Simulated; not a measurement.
# CH4, a composed functional: a self-consistent calculation at fixed positions

Program: an electronic-structure code (development build), plane waves with its own PAW datasets. The system is an isolated atom, molecule or cluster in a periodic box.

## Input

Lengths are in Å, energies in eV and positions fractional. Keys for the starting density, mixing and convergence are left out.

```yaml
crystal:
  lattice:
    - [12.616802, 0.0, 0.0]
    - [0.0, 12.416288, 0.0]
    - [0.0, 0.0, 12.560059]
  atoms:
    - { symbol: C, position: [0.49648568, 0.50166435, 0.514555509] }
    - { symbol: H, position: [0.563075314, 0.4676381, 0.55070768] }
    - { symbol: H, position: [0.514910028, 0.531387359, 0.438898572] }
    - { symbol: H, position: [0.464978108, 0.556019317, 0.561101428] }
    - { symbol: H, position: [0.436924686, 0.443980683, 0.505237857] }
kpoints:
  mp_grid: { grid: [1, 1, 1], shift: [0.0, 0.0, 0.0] }
magnetization:
  spin_polarized: false
scf:
  occupations: { method: fermi_dirac }
  lower_state_search: "off"
hamiltonian:
  pseudopotentials: { kind: paw }
  xc: { exchange: { rpw86: 0.56, pbe: 0.44 }, correlation: pbe }
basis:
  ecutwfc: 420
```

## Result

- Free energy: -317.8418 eV per cell, -63.5684 eV per atom (its zero depends on the PAW datasets)
- Energy extrapolated to zero smearing: -317.8418 eV per cell
- Valence electrons: 8
- k-points at the start of the run: 1
- Spin: not polarised

Electrons near each atom are the smooth valence density's integral over a sphere (radii in Å: C 1.06, H 0.66). The spheres may overlap, only waves up to 11 Å⁻¹ are summed, and the values aren't ionic charges.

| Atom | Electrons |
|---|---|
| C 1 | 4.88 |
| H 2 | 0.93 |
| H 3 | 0.93 |
| H 4 | 1.03 |
| H 5 | 0.93 |

Long-wave Fourier components of the smooth valence density, as its integral over the cell times exp(-iG·r), in electrons:

| h k l | d, Å | Re | Im |
|---|---|---|---|
| 1 0 0 | 12.617 | -7.61 | -0.20 |
| 0 0 1 | 12.560 | -7.58 | 0.69 |
| 0 1 0 | 12.416 | -7.62 | 0.03 |
| 1 0 1 | 8.901 | 7.23 | -0.44 |
| 1 0 -1 | 8.901 | 7.21 | 0.85 |
| 1 1 0 | 8.850 | 7.26 | 0.11 |
| 1 -1 0 | 8.850 | 7.26 | 0.24 |
| 0 1 1 | 8.830 | 7.24 | -0.66 |
| 0 1 -1 | 8.830 | 7.22 | 0.64 |
| 1 1 1 | 7.234 | -6.90 | 0.51 |
| 1 1 -1 | 7.234 | -6.86 | -0.79 |
| 1 -1 1 | 7.234 | -6.89 | 0.35 |
| 1 -1 -1 | 7.234 | -6.89 | -0.78 |
| 2 0 0 | 6.308 | 6.57 | 0.37 |

This state isn't known to be the ground state.
